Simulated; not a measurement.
# GaRuV4Fe4, a composed functional: a self-consistent calculation at fixed positions

Program: an electronic-structure code (development build), plane waves with its own PAW datasets. The cell is a stack of two films. It was generated, and needn't be a real material.

## Input

Lengths are in Å, energies in eV and positions fractional. Keys for the starting density, mixing and convergence are left out.

```yaml
crystal:
  lattice:
    - [3.021315, -0.000235, -0.007411]
    - [0.000235, -3.017443, -0.000625]
    - [-0.037454, 0.003159, 15.275688]
  atoms:
    - { symbol: Ga, position: [0.54887, 0.487887, 0.058051] }
    - { symbol: Ru, position: [0.93367, 0.078027, 0.16056] }
    - { symbol: V, position: [0.339747, 0.398374, 0.273241] }
    - { symbol: V, position: [0.293701, 0.397471, 0.436854] }
    - { symbol: V, position: [0.390275, 0.428063, 0.643747] }
    - { symbol: V, position: [0.366534, 0.524216, 0.826956] }
    - { symbol: Fe, position: [0.766058, 0.008497, 0.366803] }
    - { symbol: Fe, position: [0.823622, 0.994563, 0.541296] }
    - { symbol: Fe, position: [0.825529, 0.890284, 0.727852] }
    - { symbol: Fe, position: [0.808991, 0.958747, 0.943859] }
kpoints:
  mp_grid: { grid: [6, 6, 2], shift: [0.5, 0.0, 0.5] }
magnetization:
  spin_polarized: false
scf:
  occupations: { method: fermi_dirac }
  lower_state_search: "off"
hamiltonian:
  pseudopotentials: { kind: paw }
  xc: { exchange: r2scan, correlation: pbesol }
basis:
  ecutwfc: 500
```

## Result

- Free energy: -39331.2114 eV per cell, -3933.1211 eV per atom (its zero depends on the PAW datasets)
- Energy extrapolated to zero smearing: -39331.0123 eV per cell
- Valence electrons: 145
- k-points at the start of the run: 36
- Spin: not polarised

Electrons near each atom are the smooth valence density's integral over a sphere (radii in Å: Ga 1.40, Ru 1.40, V 1.40, Fe 1.40). The spheres may overlap, only waves up to 11 Å⁻¹ are summed, and the values aren't ionic charges.

| Atom | Electrons |
|---|---|
| Ga 1 | 12.40 |
| Ru 2 | 15.32 |
| V 3 | 12.53 |
| V 4 | 12.72 |
| V 5 | 12.36 |
| V 6 | 12.10 |
| Fe 7 | 16.46 |
| Fe 8 | 15.80 |
| Fe 9 | 16.07 |
| Fe 10 | 15.53 |

Long-wave Fourier components of the smooth valence density, as its integral over the cell times exp(-iG·r), in electrons:

| h k l | d, Å | Re | Im |
|---|---|---|---|
| 0 0 1 | 15.275 | -8.47 | -0.66 |
| 0 0 2 | 7.638 | -1.43 | 2.05 |
| 0 0 3 | 5.092 | 5.58 | -7.50 |
| 0 0 4 | 3.819 | -3.40 | 4.48 |
| 0 0 5 | 3.055 | -1.01 | 13.4 |
| 1 0 0 | 3.021 | -2.92 | 23.0 |
| 0 1 0 | 3.017 | 13.4 | -7.75 |
| 1 0 -1 | 2.967 | 2.29 | 6.47 |
| 1 0 1 | 2.961 | -5.96 | 2.54 |
| 0 1 -1 | 2.961 | 12.4 | 7.81 |
| 0 1 1 | 2.960 | -23.7 | 5.99 |
| 1 0 -2 | 2.814 | -2.96 | 15.1 |
| 0 1 -2 | 2.807 | 9.09 | -4.43 |
| 0 1 2 | 2.806 | 3.08 | 1.28 |

This state isn't known to be the ground state.
